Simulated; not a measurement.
# F6NaBiCs2, BLYP: a self-consistent calculation at fixed positions

Program: an electronic-structure code (development build), plane waves with its own PAW datasets. The cell matches entry 1525828 of the Crystallography Open Database, at 0.976 times its volume per atom.

## Input

Lengths are in Å, energies in eV and positions fractional. Keys for the starting density, mixing and convergence are left out.

```yaml
crystal:
  lattice:
    - [0.0, 4.557357, 4.557357]
    - [4.557357, 0.0, 4.557357]
    - [4.557357, 4.557357, 0.0]
  atoms:
    - { symbol: F, position: [0.76, 0.24, 0.24] }
    - { symbol: F, position: [0.24, 0.76, 0.24] }
    - { symbol: F, position: [0.24, 0.76, 0.76] }
    - { symbol: F, position: [0.76, 0.24, 0.76] }
    - { symbol: F, position: [0.24, 0.24, 0.76] }
    - { symbol: F, position: [0.76, 0.76, 0.24] }
    - { symbol: Na, position: [0.5, 0.5, 0.5] }
    - { symbol: Bi, position: [0.0, 0.0, 0.0] }
    - { symbol: Cs, position: [0.25, 0.25, 0.25] }
    - { symbol: Cs, position: [0.75, 0.75, 0.75] }
kpoints:
  mp_grid: { grid: [4, 4, 4], shift: [0.0, 0.0, 0.0] }
magnetization:
  spin_polarized: false
scf:
  occupations: { method: fermi_dirac, width: 0.0137 }
  lower_state_search: "off"
hamiltonian:
  pseudopotentials: { kind: paw }
  xc: blyp
basis:
  ecutwfc: 420
```

## Result

- Free energy: -30168.2873 eV per cell, -3016.8287 eV per atom (its zero depends on the PAW datasets)
- Energy extrapolated to zero smearing: -30168.2873 eV per cell
- Valence electrons: 84
- k-points at the start of the run: 8
- Spin: not polarised

Electrons near each atom are the smooth valence density's integral over a sphere (radii in Å: F 0.96, Na 1.40, Bi 1.40, Cs 1.40). The spheres may overlap, only waves up to 11 Å⁻¹ are summed, and the values aren't ionic charges.

| Atom | Electrons |
|---|---|
| F 1 | 6.71 |
| F 2 | 6.71 |
| F 3 | 6.71 |
| F 4 | 6.71 |
| F 5 | 6.71 |
| F 6 | 6.71 |
| Na 7 | 8.32 |
| Bi 8 | 12.83 |
| Cs 9 | 6.70 |
| Cs 10 | 6.70 |

Long-wave Fourier components of the smooth valence density, as its integral over the cell times exp(-iG·r), in electrons:

| h k l | d, Å | Re | Im |
|---|---|---|---|
| 0 0 1 | 5.262 | 6.13 | 0.00 |
| 0 1 0 | 5.262 | 6.13 | 0.00 |
| 1 0 0 | 5.262 | 6.13 | 0.00 |
| 1 1 1 | 5.262 | 6.13 | 0.00 |
| 0 1 1 | 4.557 | 20.6 | 0.00 |
| 1 0 1 | 4.557 | 20.6 | 0.00 |
| 1 1 0 | 4.557 | 20.6 | 0.00 |
| 1 2 1 | 3.223 | 10.8 | 0.00 |
| 2 1 1 | 3.223 | 10.8 | 0.00 |
| 0 1 -1 | 3.223 | 10.8 | 0.00 |
| 1 0 -1 | 3.223 | 10.8 | 0.00 |
| 1 1 2 | 3.223 | 10.8 | 0.00 |
| 1 -1 0 | 3.223 | 10.8 | 0.00 |
| 0 1 2 | 2.748 | 0.10 | 0.00 |

This state isn't known to be the ground state.
